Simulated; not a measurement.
# PClK2, r2SCAN: a self-consistent calculation at fixed positions

Program: an electronic-structure code (development build), plane waves with its own PAW datasets. The cell is a known structure type with other elements put in, then strained and with its atoms displaced. It was generated, and needn't be a real material.

## Input

Lengths are in Å, energies in eV and positions fractional. Keys for the starting density, mixing and convergence are left out.

```yaml
crystal:
  lattice:
    - [2.243052, 3.91434, 0.003855]
    - [-2.252983, 3.920073, 0.010394]
    - [-2.260362, 1.322047, 7.294501]
  atoms:
    - { symbol: P, position: [0.461172, 0.029103, 0.487979] }
    - { symbol: Cl, position: [0.00823, 0.999916, 0.960538] }
    - { symbol: K, position: [0.148805, 0.5073, 0.646671] }
    - { symbol: K, position: [0.689483, 0.519711, 0.231045] }
kpoints:
  mp_grid: { grid: [5, 5, 3], shift: [0.0, 0.0, 0.5] }
magnetization:
  spin_polarized: false
scf:
  occupations: { method: fermi_dirac }
  lower_state_search: "off"
hamiltonian:
  pseudopotentials: { kind: paw }
  xc: r2scan
basis:
  ecutwfc: 500
```

## Result

- Free energy: -4929.1603 eV per cell, -1232.2901 eV per atom (its zero depends on the PAW datasets)
- Energy extrapolated to zero smearing: -4929.0494 eV per cell
- Valence electrons: 30
- k-points at the start of the run: 38
- Spin: not polarised

Electrons near each atom are the smooth valence density's integral over a sphere (radii in Å: P 1.39, Cl 1.28, K 1.40). The spheres may overlap, only waves up to 11 Å⁻¹ are summed, and the values aren't ionic charges.

| Atom | Electrons |
|---|---|
| P 1 | 4.13 |
| Cl 2 | 6.20 |
| K 3 | 7.95 |
| K 4 | 7.85 |

Long-wave Fourier components of the smooth valence density, as its integral over the cell times exp(-iG·r), in electrons:

| h k l | d, Å | Re | Im |
|---|---|---|---|
| 0 0 1 | 7.289 | -1.84 | -0.27 |
| 1 1 0 | 3.853 | 0.24 | -1.24 |
| 0 1 1 | 3.846 | 5.35 | 2.57 |
| 1 0 0 | 3.834 | 3.46 | -0.14 |
| 1 1 1 | 3.692 | -0.43 | -6.54 |
| 0 1 0 | 3.671 | -4.73 | 0.53 |
| 1 0 -1 | 3.670 | -4.75 | -2.37 |
| 0 0 2 | 3.644 | -0.77 | -4.49 |
| 0 1 2 | 3.183 | 12.4 | 7.38 |
| 1 1 -1 | 3.179 | 16.1 | -0.77 |
| 1 0 1 | 3.171 | 11.8 | 8.95 |
| 1 1 2 | 2.923 | 3.82 | 7.00 |
| 1 0 -2 | 2.910 | 4.99 | -2.89 |
| 0 1 -1 | 2.906 | 3.73 | -1.41 |

This state isn't known to be the ground state.
